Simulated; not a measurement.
# Pd6Br2Ge2, r2SCAN: a self-consistent calculation at fixed positions

Program: an electronic-structure code (development build), plane waves with its own PAW datasets. The cell is a known structure type with other elements put in, at an estimated volume. It was generated, and needn't be a real material.

## Input

Lengths are in Å, energies in eV and positions fractional. Keys for the starting density, mixing and convergence are left out.

```yaml
crystal:
  lattice:
    - [6.09652532, 0.0, 0.0]
    - [-3.04826266, 5.27974885, 0.0]
    - [-3.04826266, 1.75991662, 6.10156603]
  atoms:
    - { symbol: Pd, position: [0.9112, 0.7188, 0.7446] }
    - { symbol: Pd, position: [0.2812, 0.4478, 0.7446] }
    - { symbol: Pd, position: [0.5522, 0.0888, 0.7446] }
    - { symbol: Pd, position: [0.0888, 0.2812, 0.2554] }
    - { symbol: Pd, position: [0.7188, 0.5522, 0.2554] }
    - { symbol: Pd, position: [0.4478, 0.9112, 0.2554] }
    - { symbol: Br, position: [0.3302, 0.6698, 0.9906] }
    - { symbol: Br, position: [0.6698, 0.3302, 0.0094] }
    - { symbol: Ge, position: [0.059, 0.941, 0.177] }
    - { symbol: Ge, position: [0.941, 0.059, 0.823] }
kpoints:
  mp_grid: { grid: [4, 4, 3], shift: [0.5, 0.5, 0.0] }
magnetization:
  spin_polarized: false
scf:
  occupations: { method: fermi_dirac, width: 0.0817 }
  lower_state_search: "off"
hamiltonian:
  pseudopotentials: { kind: paw }
  xc: r2scan
basis:
  ecutwfc: 500
```

## Result

- Free energy: -56100.8999 eV per cell, -5610.0900 eV per atom (its zero depends on the PAW datasets)
- Energy extrapolated to zero smearing: -56100.8606 eV per cell
- Valence electrons: 150
- k-points at the start of the run: 24
- Spin: not polarised

Electrons near each atom are the smooth valence density's integral over a sphere (radii in Å: Pd 1.40, Br 1.40, Ge 1.40). The spheres may overlap, only waves up to 11 Å⁻¹ are summed, and the values aren't ionic charges.

| Atom | Electrons |
|---|---|
| Pd 1 | 17.34 |
| Pd 2 | 17.34 |
| Pd 3 | 17.34 |
| Pd 4 | 17.34 |
| Pd 5 | 17.34 |
| Pd 6 | 17.34 |
| Br 7 | 6.56 |
| Br 8 | 6.56 |
| Ge 9 | 13.72 |
| Ge 10 | 13.72 |

Long-wave Fourier components of the smooth valence density, as its integral over the cell times exp(-iG·r), in electrons:

| h k l | d, Å | Re | Im |
|---|---|---|---|
| 0 0 1 | 6.102 | 18.9 | 0.00 |
| 0 1 0 | 5.073 | 8.66 | 0.00 |
| 1 0 0 | 5.073 | 8.66 | 0.00 |
| 1 -1 -1 | 5.073 | 8.67 | 0.00 |
| 0 1 1 | 4.573 | 8.72 | 0.00 |
| 1 0 -1 | 4.573 | 8.72 | 0.00 |
| 1 -1 0 | 4.573 | 8.72 | 0.00 |
| 1 0 1 | 3.458 | 2.35 | 0.00 |
| 1 -1 -2 | 3.458 | 2.35 | 0.00 |
| 0 1 -1 | 3.458 | 2.35 | 0.00 |
| 0 0 2 | 3.051 | -76.8 | 0.00 |
| 1 1 0 | 3.048 | -9.08 | 0.00 |
| 1 -2 -1 | 3.048 | -9.08 | 0.00 |
| 2 -1 -1 | 3.048 | -9.08 | 0.00 |

This state isn't known to be the ground state.
